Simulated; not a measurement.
# Se4Tl2Al2, r2SCAN: a self-consistent calculation at fixed positions

Program: an electronic-structure code (development build), plane waves with its own PAW datasets. The cell is a crystal's, with a point defect. It was generated, and needn't be a real material.

## Input

Lengths are in Å, energies in eV and positions fractional. Keys for the starting density, mixing and convergence are left out.

```yaml
crystal:
  lattice:
    - [-0.085173, 0.068236, 6.354543]
    - [4.068005, -4.08874, 3.078665]
    - [4.156024, 4.091586, -3.188158]
  atoms:
    - { symbol: Se, position: [0.257356, 0.994109, 0.002581] }
    - { symbol: Tl, position: [0.754669, 0.996542, 0.999772] }
    - { symbol: Se, position: [0.663027, 0.495565, 0.827401] }
    - { symbol: Tl, position: [0.159638, 0.169439, 0.492265] }
    - { symbol: Se, position: [0.330311, 0.505557, 0.163967] }
    - { symbol: Se, position: [0.835507, 0.830417, 0.498918] }
    - { symbol: Al, position: [0.746931, 0.500969, 0.502606] }
    - { symbol: Al, position: [0.252529, 0.497701, 0.499118] }
kpoints:
  mp_grid: { grid: [4, 3, 3], shift: [0.0, 0.5, 0.0] }
magnetization:
  spin_polarized: false
scf:
  occupations: { method: fermi_dirac }
  lower_state_search: "off"
hamiltonian:
  pseudopotentials: { kind: paw }
  xc: r2scan
basis:
  ecutwfc: 500
```

## Result

- Free energy: -45911.5004 eV per cell, -5738.9376 eV per atom (its zero depends on the PAW datasets)
- Energy extrapolated to zero smearing: -45911.4025 eV per cell
- Valence electrons: 96
- k-points at the start of the run: 19
- Spin: not polarised

Electrons near each atom are the smooth valence density's integral over a sphere (radii in Å: Se 1.40, Tl 1.40, Al 1.40). The spheres may overlap, only waves up to 11 Å⁻¹ are summed, and the values aren't ionic charges.

| Atom | Electrons |
|---|---|
| Se 1 | 14.69 |
| Tl 2 | 11.15 |
| Se 3 | 15.01 |
| Tl 4 | 11.36 |
| Se 5 | 14.96 |
| Se 6 | 14.98 |
| Al 7 | 2.11 |
| Al 8 | 2.13 |

Long-wave Fourier components of the smooth valence density, as the integral over the cell of the density times exp(-iG·r), in electrons:

| h k l | d, Å | Re | Im |
|---|---|---|---|
| 0 0 1 | 5.826 | 10.4 | -0.43 |
| 0 1 0 | 5.819 | 4.80 | 4.01 |
| 1 0 -1 | 5.093 | 1.87 | -6.92 |
| 1 0 0 | 5.085 | -1.79 | -0.61 |
| 1 1 -1 | 4.981 | -1.04 | -7.07 |
| 1 1 0 | 4.963 | 2.82 | -0.41 |
| 0 1 -1 | 4.124 | 0.65 | -1.78 |
| 0 1 1 | 4.111 | 1.44 | -3.42 |
| 1 -1 0 | 3.231 | 29.1 | -3.53 |
| 1 -1 -1 | 3.230 | -31.5 | -3.50 |
| 1 0 -2 | 3.205 | 32.1 | -1.57 |
| 1 0 1 | 3.199 | -33.2 | -8.73 |
| 1 1 -2 | 3.179 | -32.0 | 0.72 |
| 2 1 -1 | 3.176 | 21.5 | 0.94 |

This state isn't known to be the ground state.
